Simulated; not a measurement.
# HoRh3B, r2SCAN: a self-consistent calculation at fixed positions

Program: an electronic-structure code (development build), plane waves with its own PAW datasets. The cell matches entry 1511185 of the Crystallography Open Database, at 0.985 times its volume per atom.

## Input

Lengths are in Å, energies in eV and positions fractional. Keys for the starting density, mixing and convergence are left out.

```yaml
crystal:
  lattice:
    - [4.138661, 0.0, 0.0]
    - [0.0, 4.138661, 0.0]
    - [0.0, 0.0, 4.138661]
  atoms:
    - { symbol: Ho, position: [0.0, 0.0, 0.0] }
    - { symbol: Rh, position: [0.0, 0.5, 0.5] }
    - { symbol: Rh, position: [0.5, 0.0, 0.5] }
    - { symbol: Rh, position: [0.5, 0.5, 0.0] }
    - { symbol: B, position: [0.5, 0.5, 0.5] }
kpoints:
  mp_grid: { grid: [4, 4, 4], shift: [0.0, 0.0, 0.0] }
magnetization:
  spin_polarized: false
scf:
  occupations: { method: gaussian, width: 0.0236 }
  lower_state_search: standard
hamiltonian:
  pseudopotentials: { kind: paw }
  xc: r2scan
basis:
  ecutwfc: 500
```

## Result

- Free energy: -30733.6696 eV per cell, -6146.7339 eV per atom (its zero depends on the PAW datasets)
- Energy extrapolated to zero smearing: -30733.6640 eV per cell
- Valence electrons: 75
- k-points at the start of the run: 36 (the crystal's symmetry wasn't imposed)
- Spin: not polarised

Electrons near each atom are the smooth valence density's integral over a sphere (radii in Å: Ho 1.40, Rh 1.40, B 1.15). The spheres may overlap, only waves up to 11 Å⁻¹ are summed, and the values aren't ionic charges.

| Atom | Electrons |
|---|---|
| Ho 1 | 19.03 |
| Rh 2 | 16.57 |
| Rh 3 | 16.57 |
| Rh 4 | 16.57 |
| B 5 | 3.54 |

Long-wave Fourier components of the smooth valence density, as its integral over the cell times exp(-iG·r), in electrons:

| h k l | d, Å | Re | Im |
|---|---|---|---|
| 0 0 1 | 4.139 | 1.03 | 0.00 |
| 0 1 0 | 4.139 | 1.03 | 0.00 |
| 1 0 0 | 4.139 | 1.03 | 0.00 |
| 0 1 1 | 2.926 | 4.05 | 0.00 |
| 0 1 -1 | 2.926 | 4.05 | 0.00 |
| 1 0 1 | 2.926 | 4.05 | 0.00 |
| 1 0 -1 | 2.926 | 4.05 | 0.00 |
| 1 1 0 | 2.926 | 4.05 | 0.00 |
| 1 -1 0 | 2.926 | 4.05 | 0.00 |
| 1 1 1 | 2.389 | 35.8 | 0.00 |
| 1 1 -1 | 2.389 | 35.8 | 0.00 |
| 1 -1 1 | 2.389 | 35.8 | 0.00 |
| 1 -1 -1 | 2.389 | 35.8 | 0.00 |
| 0 0 2 | 2.069 | 31.3 | 0.00 |

This state isn't known to be the ground state.
